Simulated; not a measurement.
# Zn4P4Yb2, a composed functional: a self-consistent calculation at fixed positions

Program: an electronic-structure code (development build), plane waves with its own PAW datasets. The cell is strained, with displaced atoms. It was generated, and needn't be a real material.

## Input

Lengths are in Å, energies in eV and positions fractional. Keys for the starting density, mixing and convergence are left out.

```yaml
crystal:
  lattice:
    - [6.014509, 3.613223, -0.110197]
    - [-1.993373, 3.593368, 0.009677]
    - [-0.100177, -0.039161, 6.92539]
  atoms:
    - { symbol: Zn, position: [0.16935, 0.502068, 0.633604] }
    - { symbol: Zn, position: [0.666341, 0.996513, 0.633613] }
    - { symbol: Zn, position: [0.328001, 0.011488, 0.351626] }
    - { symbol: Zn, position: [0.829627, 0.517776, 0.369541] }
    - { symbol: P, position: [0.168113, 0.50216, 0.249611] }
    - { symbol: P, position: [0.671135, 0.006511, 0.260964] }
    - { symbol: P, position: [0.323893, 0.996535, 0.740888] }
    - { symbol: P, position: [0.840349, 0.48671, 0.740607] }
    - { symbol: Yb, position: [0.002481, 0.987156, 0.000811] }
    - { symbol: Yb, position: [0.499252, 0.50672, 0.007352] }
kpoints:
  mp_grid: { grid: [3, 5, 3], shift: [0.5, 0.5, 0.5] }
magnetization:
  spin_polarized: false
scf:
  occupations: { method: gaussian, width: 0.0418 }
  lower_state_search: standard
hamiltonian:
  pseudopotentials: { kind: paw }
  xc: { exchange: r2scan, correlation: pbesol }
basis:
  ecutwfc: 500
```

## Result

- Free energy: -44012.5922 eV per cell, -4401.2592 eV per atom (its zero depends on the PAW datasets)
- Energy extrapolated to zero smearing: -44012.5914 eV per cell
- Valence electrons: 116
- k-points at the start of the run: 23
- Spin: not polarised

Electrons near each atom are the smooth valence density's integral over a sphere (radii in Å: Zn 1.40, P 1.39, Yb 1.40). The spheres may overlap, only waves up to 11 Å⁻¹ are summed, and the values aren't ionic charges.

| Atom | Electrons |
|---|---|
| Zn 1 | 11.29 |
| Zn 2 | 11.21 |
| Zn 3 | 11.27 |
| Zn 4 | 11.27 |
| P 5 | 4.71 |
| P 6 | 4.71 |
| P 7 | 4.67 |
| P 8 | 4.68 |
| Yb 9 | 22.05 |
| Yb 10 | 22.02 |

Long-wave Fourier components of the smooth valence density, as its integral over the cell times exp(-iG·r), in electrons:

| h k l | d, Å | Re | Im |
|---|---|---|---|
| 1 0 0 | 7.010 | 0.38 | -0.79 |
| 0 0 1 | 6.923 | 14.2 | -1.61 |
| 1 0 -1 | 5.004 | 0.18 | -2.60 |
| 1 0 1 | 4.851 | -0.66 | -0.07 |
| 0 1 0 | 4.107 | 0.00 | 2.81 |
| 1 1 0 | 3.598 | 12.1 | 1.11 |
| 0 1 1 | 3.541 | 0.68 | 1.80 |
| 0 1 -1 | 3.523 | 0.47 | 1.63 |
| 2 0 0 | 3.505 | 11.3 | -0.76 |
| 1 -1 0 | 3.491 | 14.5 | -1.62 |
| 0 0 2 | 3.461 | 20.6 | -2.40 |
| 1 1 -1 | 3.207 | 61.2 | -0.38 |
| 1 1 1 | 3.178 | 31.1 | -0.15 |
| 2 0 -1 | 3.167 | 31.0 | 0.31 |

This state isn't known to be the ground state.
